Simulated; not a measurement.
# Cr4O6, a composed functional: a self-consistent calculation at fixed positions

Program: an electronic-structure code (development build), plane waves with its own PAW datasets. The cell is strained, with displaced atoms. It was generated, and needn't be a real material.

## Input

Lengths are in Å, energies in eV and positions fractional. Keys for the starting density, mixing and convergence are left out.

```yaml
crystal:
  lattice:
    - [5.46929821, -0.04100212, -0.01385003]
    - [3.10346961, 4.48745176, -0.0249506]
    - [3.11424919, 1.60491805, 4.15349892]
  atoms:
    - { symbol: Cr, position: [0.10810181, 0.07344238, 0.12264293], spin: 3.0 }
    - { symbol: Cr, position: [0.38368722, 0.39966974, 0.41115945], spin: -3.0 }
    - { symbol: Cr, position: [0.89765137, 0.89022814, 0.9211206], spin: -3.0 }
    - { symbol: Cr, position: [0.60421866, 0.59608725, 0.58986174], spin: -3.0 }
    - { symbol: O, position: [0.70769795, 0.80017783, 0.24970611] }
    - { symbol: O, position: [0.23967203, 0.70769724, 0.8071214] }
    - { symbol: O, position: [0.809231, 0.24184379, 0.68809753] }
    - { symbol: O, position: [0.293023, 0.18173901, 0.76237003] }
    - { symbol: O, position: [0.75358134, 0.30809536, 0.19752436] }
    - { symbol: O, position: [0.1975192, 0.74686587, 0.31098492] }
kpoints:
  mp_grid: { grid: [4, 4, 4], shift: [0.0, 0.5, 0.0] }
magnetization:
  spin_polarized: true
scf:
  occupations: { method: cold, width: 0.0245 }
hamiltonian:
  pseudopotentials: { kind: paw }
  xc: { exchange: r2scan, correlation: pbesol }
basis:
  ecutwfc: 500
```

## Result

- Free energy: -16946.1376 eV per cell, -1694.6138 eV per atom (its zero depends on the PAW datasets)
- Energy extrapolated to zero smearing: -16946.1377 eV per cell
- Valence electrons: 92
- k-points at the start of the run: 32
- Spin: collinear
- Total spin moment of the cell: about -2.0 μB

Electrons near each atom are the smooth valence density's integral over a sphere (radii in Å: Cr 1.40, O 0.95). The spheres may overlap, only waves up to 11 Å⁻¹ are summed, and the values aren't ionic charges. The spin moments are the program's own, from other spheres that don't overlap.

| Atom | Electrons | Spin moment, μB |
|---|---|---|
| Cr 1 | 18.23 | 0.77 |
| Cr 2 | 17.66 | -0.94 |
| Cr 3 | 18.62 | -0.14 |
| Cr 4 | 17.75 | -0.80 |
| O 5 | 6.72 | 0.03 |
| O 6 | 6.35 | 0.02 |
| O 7 | 6.26 | 0.02 |
| O 8 | 6.34 | -0.01 |
| O 9 | 6.16 | -0.02 |
| O 10 | 6.68 | -0.01 |

Long-wave Fourier components of the smooth valence density, as its integral over the cell times exp(-iG·r), in electrons:

| h k l | d, Å | Re | Im |
|---|---|---|---|
| 1 1 1 | 4.596 | 0.04 | 0.57 |
| 0 1 0 | 4.207 | 1.05 | 2.17 |
| 1 0 0 | 4.205 | 1.69 | -0.99 |
| 0 0 1 | 4.168 | -1.08 | -2.39 |
| 1 0 1 | 3.723 | 21.4 | -0.80 |
| 1 1 0 | 3.704 | 21.2 | 0.25 |
| 0 1 1 | 3.703 | 24.2 | 1.11 |
| 2 1 1 | 2.723 | -36.6 | -0.67 |
| 1 2 1 | 2.716 | -34.2 | -1.22 |
| 1 1 2 | 2.703 | -33.9 | 1.96 |
| 1 -1 0 | 2.555 | 24.8 | -2.32 |
| 0 1 -1 | 2.538 | 24.6 | 3.27 |
| 1 0 -1 | 2.531 | 24.1 | 2.02 |
| 2 1 2 | 2.341 | 1.08 | 4.27 |

A later search on this cell and these settings reached a state 28 meV per atom lower, so the state above isn't the ground state.
